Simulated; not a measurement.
# Be14, a composed functional: a self-consistent calculation at fixed positions

Program: an electronic-structure code (development build), plane waves with its own PAW datasets. The cell is a stack of two films. It was generated, and needn't be a real material.

## Input

Lengths are in Å, energies in eV and positions fractional. Keys for the starting density, mixing and convergence are left out.

```yaml
crystal:
  lattice:
    - [3.607144, -0.016873, -0.017165]
    - [0.011331, -2.396454, -0.012052]
    - [-0.078103, 0.081662, 16.175309]
  atoms:
    - { symbol: Be, position: [0.750637, 0.998056, 0.030527] }
    - { symbol: Be, position: [0.328531, 0.557979, 0.120901] }
    - { symbol: Be, position: [0.794084, 0.058168, 0.184863] }
    - { symbol: Be, position: [0.296264, 0.587138, 0.246054] }
    - { symbol: Be, position: [0.81047, 0.033978, 0.329938] }
    - { symbol: Be, position: [0.277835, 0.514477, 0.401318] }
    - { symbol: Be, position: [0.781739, 0.02603, 0.474075] }
    - { symbol: Be, position: [0.341303, 0.540576, 0.542428] }
    - { symbol: Be, position: [0.420641, 0.744278, 0.637654] }
    - { symbol: Be, position: [0.393811, 0.237882, 0.774831] }
    - { symbol: Be, position: [0.36473, 0.785479, 0.91334] }
    - { symbol: Be, position: [0.904011, 0.248009, 0.684789] }
    - { symbol: Be, position: [0.961847, 0.787923, 0.822412] }
    - { symbol: Be, position: [0.899274, 0.30695, 0.945322] }
kpoints:
  mp_grid: { grid: [5, 7, 2], shift: [0.0, 0.0, 0.0] }
magnetization:
  spin_polarized: false
scf:
  occupations: { method: fermi_dirac }
  lower_state_search: "off"
hamiltonian:
  pseudopotentials: { kind: paw }
  xc: { exchange: r2scan, correlation: pbe }
basis:
  ecutwfc: 500
```

## Result

- Free energy: -1299.8916 eV per cell, -92.8494 eV per atom (its zero depends on the PAW datasets)
- Energy extrapolated to zero smearing: -1299.8358 eV per cell
- Valence electrons: 28
- k-points at the start of the run: 36
- Spin: not polarised

Electrons near each atom are the smooth valence density's integral over a sphere (radii in Å: Be 1.31). The spheres may overlap, only waves up to 11 Å⁻¹ are summed, and the values aren't ionic charges.

| Atom | Electrons |
|---|---|
| Be 1 | 2.08 |
| Be 2 | 1.90 |
| Be 3 | 1.94 |
| Be 4 | 1.95 |
| Be 5 | 1.84 |
| Be 6 | 1.85 |
| Be 7 | 1.83 |
| Be 8 | 2.13 |
| Be 9 | 2.25 |
| Be 10 | 2.01 |
| Be 11 | 2.05 |
| Be 12 | 1.90 |
| Be 13 | 2.12 |
| Be 14 | 2.45 |

Long-wave Fourier components of the smooth valence density, as its integral over the cell times exp(-iG·r), in electrons:

| h k l | d, Å | Re | Im |
|---|---|---|---|
| 0 0 1 | 16.174 | 0.44 | 0.53 |
| 0 0 2 | 8.087 | -0.43 | 0.56 |
| 0 0 3 | 5.391 | -0.38 | 0.54 |
| 0 0 4 | 4.043 | -0.12 | 1.35 |
| 1 0 0 | 3.607 | -0.30 | -0.22 |
| 1 0 -1 | 3.528 | 0.26 | 0.73 |
| 1 0 1 | 3.513 | 1.29 | 0.88 |
| 1 0 -2 | 3.306 | -0.14 | -0.58 |
| 1 0 2 | 3.283 | -0.46 | 1.95 |
| 0 0 5 | 3.235 | 0.36 | 0.32 |
| 1 0 -3 | 3.011 | -0.08 | 1.16 |
| 1 0 3 | 2.985 | 0.81 | 0.75 |
| 1 0 -4 | 2.704 | 0.65 | 0.45 |
| 0 0 6 | 2.696 | 0.38 | 0.50 |

This state isn't known to be the ground state.
